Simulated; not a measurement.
# LaRh3B, PBE: a self-consistent calculation at fixed positions

Program: an electronic-structure code (development build), plane waves with its own PAW datasets. The cell is strained, with displaced atoms. It was generated, and needn't be a real material.

## Input

Lengths are in Å, energies in eV and positions fractional. Keys for the starting density, mixing and convergence are left out.

```yaml
crystal:
  lattice:
    - [4.24241, -0.011691, -0.002429]
    - [-0.011691, 4.239227, 0.001255]
    - [-0.002429, 0.001255, 4.243783]
  atoms:
    - { symbol: La, position: [0.994133, 0.015772, 0.027086] }
    - { symbol: Rh, position: [0.001579, 0.520782, 0.468647] }
    - { symbol: Rh, position: [0.499314, 0.994121, 0.498124] }
    - { symbol: Rh, position: [0.401508, 0.505109, 0.005643] }
    - { symbol: B, position: [0.482791, 0.49959, 0.460787] }
kpoints:
  mp_grid: { grid: [4, 4, 4], shift: [0.5, 0.5, 0.0] }
magnetization:
  spin_polarized: false
scf:
  occupations: { method: fermi_dirac }
  lower_state_search: "off"
hamiltonian:
  pseudopotentials: { kind: paw }
  xc: pbe
basis:
  ecutwfc: 420
```

## Result

- Free energy: -25617.1722 eV per cell, -5123.4344 eV per atom (its zero depends on the PAW datasets)
- Energy extrapolated to zero smearing: -25617.1214 eV per cell
- Valence electrons: 65
- k-points at the start of the run: 32
- Spin: not polarised

Electrons near each atom are the smooth valence density's integral over a sphere (radii in Å: La 1.40, Rh 1.40, B 1.15). The spheres may overlap, only waves up to 11 Å⁻¹ are summed, and the values aren't ionic charges.

| Atom | Electrons |
|---|---|
| La 1 | 8.50 |
| Rh 2 | 16.56 |
| Rh 3 | 16.45 |
| Rh 4 | 16.60 |
| B 5 | 3.36 |

Long-wave Fourier components of the smooth valence density, as its integral over the cell times exp(-iG·r), in electrons:

| h k l | d, Å | Re | Im |
|---|---|---|---|
| 0 0 1 | 4.244 | -8.70 | -4.88 |
| 1 0 0 | 4.242 | -6.44 | -7.95 |
| 0 1 0 | 4.239 | -8.85 | 2.02 |
| 1 -1 0 | 3.007 | -7.52 | 6.28 |
| 1 0 -1 | 3.002 | -3.00 | -3.80 |
| 0 1 1 | 3.000 | -5.55 | 0.20 |
| 1 0 1 | 2.999 | -3.53 | -7.79 |
| 0 1 -1 | 2.998 | -6.00 | -3.84 |
| 1 1 0 | 2.990 | -7.06 | 6.89 |
| 1 -1 -1 | 2.455 | 25.9 | 5.43 |
| 1 -1 1 | 2.452 | 26.1 | 7.18 |
| 1 1 -1 | 2.445 | 25.7 | 2.88 |
| 1 1 1 | 2.444 | 26.6 | 4.59 |
| 0 0 2 | 2.122 | 23.4 | 2.16 |

This state isn't known to be the ground state.
